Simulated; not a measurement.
# Ti2Sb2, r2SCANh: a self-consistent calculation at fixed positions

Program: an electronic-structure code (development build), plane waves with its own PAW datasets. The cell is a known structure type with other elements put in, at an estimated volume. It was generated, and needn't be a real material.

## Input

Lengths are in Å, energies in eV and positions fractional. Keys for the starting density, mixing and convergence are left out.

```yaml
crystal:
  lattice:
    - [2.018442, 3.496041, 0.0]
    - [-2.018442, 3.496041, 0.0]
    - [0.0, 0.0, 5.41732]
  atoms:
    - { symbol: Ti, position: [0.0, 0.0, 0.0], spin: 1.0 }
    - { symbol: Ti, position: [0.0, 0.0, 0.5], spin: 1.0 }
    - { symbol: Sb, position: [0.33333, 0.33334, 0.25] }
    - { symbol: Sb, position: [0.66666, 0.66667, 0.75] }
kpoints:
  mp_grid: { grid: [5, 5, 4], shift: [0, 0, 0] }
magnetization:
  spin_polarized: true
scf:
  occupations: { method: fermi_dirac, width: 0.013 }
hamiltonian:
  pseudopotentials: { kind: paw }
  xc: r2scanh
basis:
  ecutwfc: 500
```

## Result

- Free energy: -18007.1076 eV per cell, -4501.7769 eV per atom (its zero depends on the PAW datasets)
- Energy extrapolated to zero smearing: -18007.1076 eV per cell
- Valence electrons: 54
- k-points at the start of the run: 15
- Spin: collinear
- Total spin moment of the cell: about 0.5 μB

Electrons near each atom are the smooth valence density's integral over a sphere (radii in Å: Ti 1.40, Sb 1.40). The spheres may overlap, only waves up to 11 Å⁻¹ are summed, and the values aren't ionic charges. The spin moments are the program's own, from other spheres that don't overlap.

| Atom | Electrons | Spin moment, μB |
|---|---|---|
| Ti 1 | 11.18 | 0.20 |
| Ti 2 | 11.18 | 0.20 |
| Sb 3 | 13.52 | -0.02 |
| Sb 4 | 13.52 | -0.02 |

Long-wave Fourier components of the smooth valence density, as its integral over the cell times exp(-iG·r), in electrons:

| h k l | d, Å | Re | Im |
|---|---|---|---|
| 1 0 0 | 3.496 | 6.36 | 0.00 |
| 0 1 0 | 3.496 | 6.36 | 0.00 |
| 1 1 0 | 3.496 | 6.36 | 0.00 |
| 1 0 1 | 2.938 | -15.2 | 0.00 |
| 1 0 -1 | 2.938 | 15.2 | 0.00 |
| 0 1 1 | 2.938 | -15.2 | 0.00 |
| 0 1 -1 | 2.938 | 15.2 | 0.00 |
| 1 1 1 | 2.938 | 15.2 | 0.00 |
| 1 1 -1 | 2.938 | -15.2 | 0.00 |
| 0 0 2 | 2.709 | -3.33 | 0.00 |
| 0 1 2 | 2.141 | 16.6 | 0.00 |
| 0 1 -2 | 2.141 | 16.6 | 0.00 |
| 1 0 2 | 2.141 | 16.6 | 0.00 |
| 1 0 -2 | 2.141 | 16.6 | 0.00 |

This state isn't known to be the ground state.
